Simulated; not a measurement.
# P11Ag3, a composed functional: a self-consistent calculation at fixed positions

Program: an electronic-structure code (development build), plane waves with its own PAW datasets. The cell matches entry 4331410 of the Crystallography Open Database, at 0.985 times its volume per atom.

## Input

Lengths are in Å, energies in eV and positions fractional. Keys for the starting density, mixing and convergence are left out.

```yaml
crystal:
  lattice:
    - [6.46656639, 3.75835904, 0.0]
    - [6.46656639, -3.75835904, 0.0]
    - [3.173239, 0.0, -5.76256182]
  atoms:
    - { symbol: P, position: [0.7336, 0.2278, 0.5304] }
    - { symbol: P, position: [0.2278, 0.7336, 0.5304] }
    - { symbol: P, position: [0.3906, 0.9446, 0.2718] }
    - { symbol: P, position: [0.9446, 0.3906, 0.2718] }
    - { symbol: Ag, position: [0.7096, 0.7096, 0.0227] }
    - { symbol: P, position: [0.1888, 0.1888, 0.0452] }
    - { symbol: P, position: [0.646, 0.1926, 0.2673] }
    - { symbol: P, position: [0.1926, 0.646, 0.2673] }
    - { symbol: Ag, position: [0.4108, 0.4108, 0.8044] }
    - { symbol: Ag, position: [0.0, 0.0, 0.0] }
    - { symbol: P, position: [0.3867, 0.0859, 0.5074] }
    - { symbol: P, position: [0.0859, 0.3867, 0.5074] }
    - { symbol: P, position: [0.5085, 0.5085, 0.051] }
    - { symbol: P, position: [0.9185, 0.9185, 0.7233] }
kpoints:
  mp_grid: { grid: [3, 3, 3], shift: [0.0, 0.0, 0.0] }
magnetization:
  spin_polarized: false
scf:
  occupations: { method: gaussian, width: 0.0339 }
  lower_state_search: "off"
hamiltonian:
  pseudopotentials: { kind: paw }
  xc: { exchange: pbe, correlation: lda }
total_charge: -2
basis:
  ecutwfc: 420
```

## Result

- Free energy: -31394.4313 eV per cell, -2242.4594 eV per atom (its zero depends on the PAW datasets)
- Energy extrapolated to zero smearing: -31394.4291 eV per cell
- Valence electrons: 114
- k-points at the start of the run: 10
- Spin: not polarised

Electrons near each atom are the smooth valence density's integral over a sphere (radii in Å: P 1.39, Ag 1.40). The spheres may overlap, only waves up to 11 Å⁻¹ are summed, and the values aren't ionic charges.

| Atom | Electrons |
|---|---|
| P 1 | 5.06 |
| P 2 | 5.06 |
| P 3 | 5.08 |
| P 4 | 5.08 |
| Ag 5 | 18.27 |
| P 6 | 4.93 |
| P 7 | 5.04 |
| P 8 | 5.04 |
| Ag 9 | 18.32 |
| Ag 10 | 18.22 |
| P 11 | 4.89 |
| P 12 | 4.89 |
| P 13 | 4.97 |
| P 14 | 4.97 |

Long-wave Fourier components of the smooth valence density, as its integral over the cell times exp(-iG·r), in electrons:

| h k l | d, Å | Re | Im |
|---|---|---|---|
| 0 1 0 | 6.263 | -0.51 | -0.33 |
| 1 0 0 | 6.263 | -0.51 | -0.33 |
| 0 0 1 | 5.763 | 29.0 | 1.85 |
| 1 1 0 | 5.665 | 12.4 | 7.56 |
| 1 1 1 | 5.614 | -14.0 | 4.61 |
| 0 1 1 | 4.949 | 11.1 | 5.28 |
| 1 0 1 | 4.949 | 11.1 | 5.28 |
| 0 1 -1 | 3.769 | -1.84 | 20.1 |
| 1 0 -1 | 3.769 | -1.84 | 20.1 |
| 1 -1 0 | 3.758 | 34.8 | 0.00 |
| 1 2 1 | 3.686 | 29.9 | -14.5 |
| 2 1 1 | 3.686 | 29.9 | -14.5 |
| 1 2 0 | 3.374 | 19.1 | -18.0 |
| 2 1 0 | 3.374 | 19.1 | -18.0 |

This state isn't known to be the ground state.
